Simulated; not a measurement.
# Sm2Pt4, PBE +U: a self-consistent calculation at fixed positions

Program: an electronic-structure code (development build), plane waves with its own PAW datasets. The cell is strained, with displaced atoms. It was generated, and needn't be a real material.

## Input

Lengths are in Å, energies in eV and positions fractional. Keys for the starting density, mixing and convergence are left out.

```yaml
crystal:
  lattice:
    - [-0.01457, 3.737424, 3.792809]
    - [4.001168, -0.04901, 3.827249]
    - [3.88378, 3.654477, 0.068378]
  atoms:
    - { symbol: Sm, position: [0.995001, 0.026694, 0.941673], spin: 5.0 }
    - { symbol: Sm, position: [0.207332, 0.223312, 0.251064], spin: 5.0 }
    - { symbol: Pt, position: [0.61403, 0.643246, 0.602765] }
    - { symbol: Pt, position: [0.097751, 0.626775, 0.66514] }
    - { symbol: Pt, position: [0.606996, 0.65555, 0.181526] }
    - { symbol: Pt, position: [0.641065, 0.156435, 0.590042] }
kpoints:
  mp_grid: { grid: [4, 4, 4], shift: [0.0, 0.0, 0.5] }
magnetization:
  spin_polarized: true
scf:
  occupations: { method: fermi_dirac }
hamiltonian:
  pseudopotentials: { kind: paw }
  xc: pbe
  hubbard:
    projectors: all-electron-ortho-atomic
    sites: [{ species: Sm, l: f, u: 5.72, j: 0.82 }]
basis:
  ecutwfc: 420
```

## Result

- Free energy: -66582.4239 eV per cell, -11097.0706 eV per atom (its zero depends on the PAW datasets)
- Energy extrapolated to zero smearing: -66582.3145 eV per cell
- Valence electrons: 104
- k-points at the start of the run: 32
- Spin: collinear
- Total spin moment of the cell: about 11.4 μB

Electrons near each atom are the smooth valence density's integral over a sphere (radii in Å: Sm 1.40, Pt 1.40). The spheres may overlap, only waves up to 11 Å⁻¹ are summed, and the values aren't ionic charges. The spin moments are the program's own, from other spheres that don't overlap.

| Atom | Electrons | Spin moment, μB |
|---|---|---|
| Sm 1 | 13.90 | 5.53 |
| Sm 2 | 13.95 | 5.42 |
| Pt 3 | 17.42 | -0.03 |
| Pt 4 | 17.20 | -0.04 |
| Pt 5 | 17.52 | -0.03 |
| Pt 6 | 17.26 | -0.04 |

Long-wave Fourier components of the smooth valence density, as its integral over the cell times exp(-iG·r), in electrons:

| h k l | d, Å | Re | Im |
|---|---|---|---|
| 0 1 0 | 4.475 | -5.26 | 7.72 |
| 1 0 0 | 4.426 | -4.31 | 10.0 |
| 1 1 1 | 4.402 | -19.4 | 1.08 |
| 0 0 1 | 4.299 | -13.5 | 7.90 |
| 0 1 1 | 3.947 | 3.40 | -1.08 |
| 1 1 0 | 3.775 | 1.04 | -6.56 |
| 1 0 1 | 3.719 | 7.84 | 1.31 |
| 1 2 1 | 2.765 | 13.0 | 1.10 |
| 1 -1 0 | 2.755 | 15.2 | 4.45 |
| 1 0 -1 | 2.692 | 16.1 | -12.7 |
| 2 1 1 | 2.662 | 12.7 | -0.15 |
| 1 1 2 | 2.661 | 15.7 | 10.2 |
| 0 1 -1 | 2.636 | 14.2 | -0.36 |
| 0 2 1 | 2.396 | 16.9 | 20.6 |

This state isn't known to be the ground state. An open f shell has many self-consistent states, and a run often ends in a higher one.
